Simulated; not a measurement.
# Te6Nb2Sb2, r2SCAN with spin-orbit coupling: a self-consistent calculation at fixed positions

Program: an electronic-structure code (development build), plane waves with its own PAW datasets. The cell is a known structure type with other elements put in, then strained and with its atoms displaced. It was generated, and needn't be a real material.

## Input

Lengths are in Å, energies in eV and positions fractional. Keys for the starting density, mixing and convergence are left out.

```yaml
crystal:
  lattice:
    - [6.851083, 0.041733, 0.046103]
    - [-3.3894, 5.971954, 0.069041]
    - [-3.367353, 2.083167, 7.136849]
  atoms:
    - { symbol: Te, position: [0.914491, 0.702123, 0.752647] }
    - { symbol: Te, position: [0.299281, 0.460561, 0.74648] }
    - { symbol: Te, position: [0.628546, 0.144677, 0.740078] }
    - { symbol: Te, position: [0.081657, 0.252474, 0.289393] }
    - { symbol: Te, position: [0.72472, 0.546866, 0.226028] }
    - { symbol: Te, position: [0.45794, 0.931703, 0.248717] }
    - { symbol: Nb, position: [0.339372, 0.673676, 0.986588] }
    - { symbol: Nb, position: [0.637378, 0.31821, 0.008104] }
    - { symbol: Sb, position: [0.064391, 0.951942, 0.177401] }
    - { symbol: Sb, position: [0.963433, 0.079527, 0.837199] }
kpoints:
  mp_grid: { grid: [3, 3, 3], shift: [0.0, 0.0, 0.0] }
magnetization:
  noncollinear: true
  spin_orbit: true
scf:
  occupations: { method: fermi_dirac }
hamiltonian:
  pseudopotentials: { kind: paw_fr }
  xc: r2scan
basis:
  ecutwfc: 500
```

## Result

- Free energy: -63989.5032 eV per cell, -6398.9503 eV per atom (its zero depends on the PAW datasets)
- Energy extrapolated to zero smearing: -63989.3896 eV per cell
- Valence electrons: 152
- k-points at the start of the run: 14
- Spin: spinor wavefunctions, with every site's spin moment under 0.01 μB

Electrons near each atom are the smooth valence density's integral over a sphere (radii in Å: Te 1.40, Nb 1.40, Sb 1.40). The spheres may overlap, only waves up to 11 Å⁻¹ are summed, and the values aren't ionic charges.

| Atom | Electrons |
|---|---|
| Te 1 | 14.17 |
| Te 2 | 14.31 |
| Te 3 | 14.42 |
| Te 4 | 14.19 |
| Te 5 | 14.34 |
| Te 6 | 14.31 |
| Nb 7 | 11.13 |
| Nb 8 | 11.45 |
| Sb 9 | 13.58 |
| Sb 10 | 13.73 |

Long-wave Fourier components of the smooth valence density, as its integral over the cell times exp(-iG·r), in electrons:

| h k l | d, Å | Re | Im |
|---|---|---|---|
| 0 0 1 | 7.126 | 33.3 | 0.35 |
| 1 0 0 | 5.796 | 5.94 | 4.01 |
| 0 1 0 | 5.724 | 4.01 | -7.53 |
| 1 -1 -1 | 5.708 | 10.2 | -2.19 |
| 0 1 1 | 5.294 | 4.21 | -6.36 |
| 1 -1 0 | 5.168 | 4.92 | -1.37 |
| 1 0 -1 | 5.160 | 2.74 | -0.09 |
| 1 0 1 | 4.037 | -8.01 | 3.27 |
| 1 -1 -2 | 3.974 | 8.82 | -0.74 |
| 0 1 -1 | 3.930 | -3.93 | 10.7 |
| 0 0 2 | 3.563 | -57.3 | 1.81 |
| 0 1 2 | 3.531 | -0.33 | 5.10 |
| 1 1 0 | 3.468 | 14.1 | -0.37 |
| 1 -1 1 | 3.459 | -8.68 | -5.85 |

A later search on this cell and these settings reached a lower state, so the state above isn't the ground state.
